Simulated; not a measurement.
# C10N2As4, r2SCAN: a self-consistent calculation at fixed positions

Program: an electronic-structure code (development build), plane waves with its own PAW datasets. The cell is a known structure type with other elements put in, then strained and with its atoms displaced. It was generated, and needn't be a real material.

## Input

Lengths are in Å, energies in eV and positions fractional. Keys for the starting density, mixing and convergence are left out.

```yaml
crystal:
  lattice:
    - [3.928842, -0.000218, -0.003411]
    - [-1.96461, 3.403776, 0.001153]
    - [-0.011907, -0.002225, 13.684782]
  atoms:
    - { symbol: C, position: [0.352704, 0.671223, 0.550823] }
    - { symbol: C, position: [0.671802, 0.313956, 0.054568] }
    - { symbol: C, position: [0.325442, 0.645552, 0.949312] }
    - { symbol: C, position: [0.654937, 0.342715, 0.443933] }
    - { symbol: C, position: [0.995914, 0.019601, 0.145243] }
    - { symbol: C, position: [0.995402, 0.995481, 0.651521] }
    - { symbol: C, position: [0.981312, 0.992169, 0.363814] }
    - { symbol: C, position: [0.01709, 0.007973, 0.85486] }
    - { symbol: C, position: [0.367736, 0.674166, 0.748889] }
    - { symbol: C, position: [0.645771, 0.327019, 0.255751] }
    - { symbol: "N", position: [0.326394, 0.665286, 0.253803] }
    - { symbol: "N", position: [0.678275, 0.338005, 0.751126] }
    - { symbol: As, position: [0.342593, 0.658919, 0.371692] }
    - { symbol: As, position: [0.673254, 0.296044, 0.877376] }
    - { symbol: As, position: [0.333425, 0.688319, 0.12509] }
    - { symbol: As, position: [0.672669, 0.333611, 0.624442] }
kpoints:
  mp_grid: { grid: [5, 5, 2], shift: [0.0, 0.0, 0.0] }
magnetization:
  spin_polarized: false
scf:
  occupations: { method: fermi_dirac }
  lower_state_search: "off"
hamiltonian:
  pseudopotentials: { kind: paw }
  xc: r2scan
basis:
  ecutwfc: 500
```

## Result

- Free energy: -22687.3583 eV per cell, -1417.9599 eV per atom (its zero depends on the PAW datasets)
- Energy extrapolated to zero smearing: -22687.1758 eV per cell
- Valence electrons: 110
- k-points at the start of the run: 26
- Spin: not polarised

Electrons near each atom are the smooth valence density's integral over a sphere (radii in Å: C 1.06, N 1.02, As 1.40). The spheres may overlap, only waves up to 11 Å⁻¹ are summed, and the values aren't ionic charges.

| Atom | Electrons |
|---|---|
| C 1 | 3.14 |
| C 2 | 3.17 |
| C 3 | 3.16 |
| C 4 | 3.16 |
| C 5 | 3.27 |
| C 6 | 3.25 |
| C 7 | 3.30 |
| C 8 | 3.27 |
| C 9 | 3.04 |
| C 10 | 3.04 |
| N 11 | 5.26 |
| N 12 | 5.11 |
| As 13 | 14.97 |
| As 14 | 14.60 |
| As 15 | 14.51 |
| As 16 | 14.55 |

Long-wave Fourier components of the smooth valence density, as its integral over the cell times exp(-iG·r), in electrons:

| h k l | d, Å | Re | Im |
|---|---|---|---|
| 0 0 1 | 13.685 | 0.05 | -0.39 |
| 0 0 2 | 6.842 | -8.63 | 0.69 |
| 0 0 3 | 4.562 | 1.37 | -0.07 |
| 0 0 4 | 3.421 | -37.0 | -0.24 |
| 0 1 0 | 3.404 | -19.2 | -0.99 |
| 1 -1 0 | 3.403 | -24.5 | 2.48 |
| 1 0 0 | 3.403 | -22.7 | 1.11 |
| 1 -1 -1 | 3.303 | -27.2 | 1.67 |
| 1 0 -1 | 3.303 | 26.3 | -1.80 |
| 0 1 -1 | 3.303 | -22.9 | -2.00 |
| 0 1 1 | 3.303 | 28.5 | 0.34 |
| 1 -1 1 | 3.301 | 20.0 | -0.51 |
| 1 0 1 | 3.301 | -24.6 | 0.52 |
| 1 0 -2 | 3.049 | 0.09 | 0.93 |

This state isn't known to be the ground state.
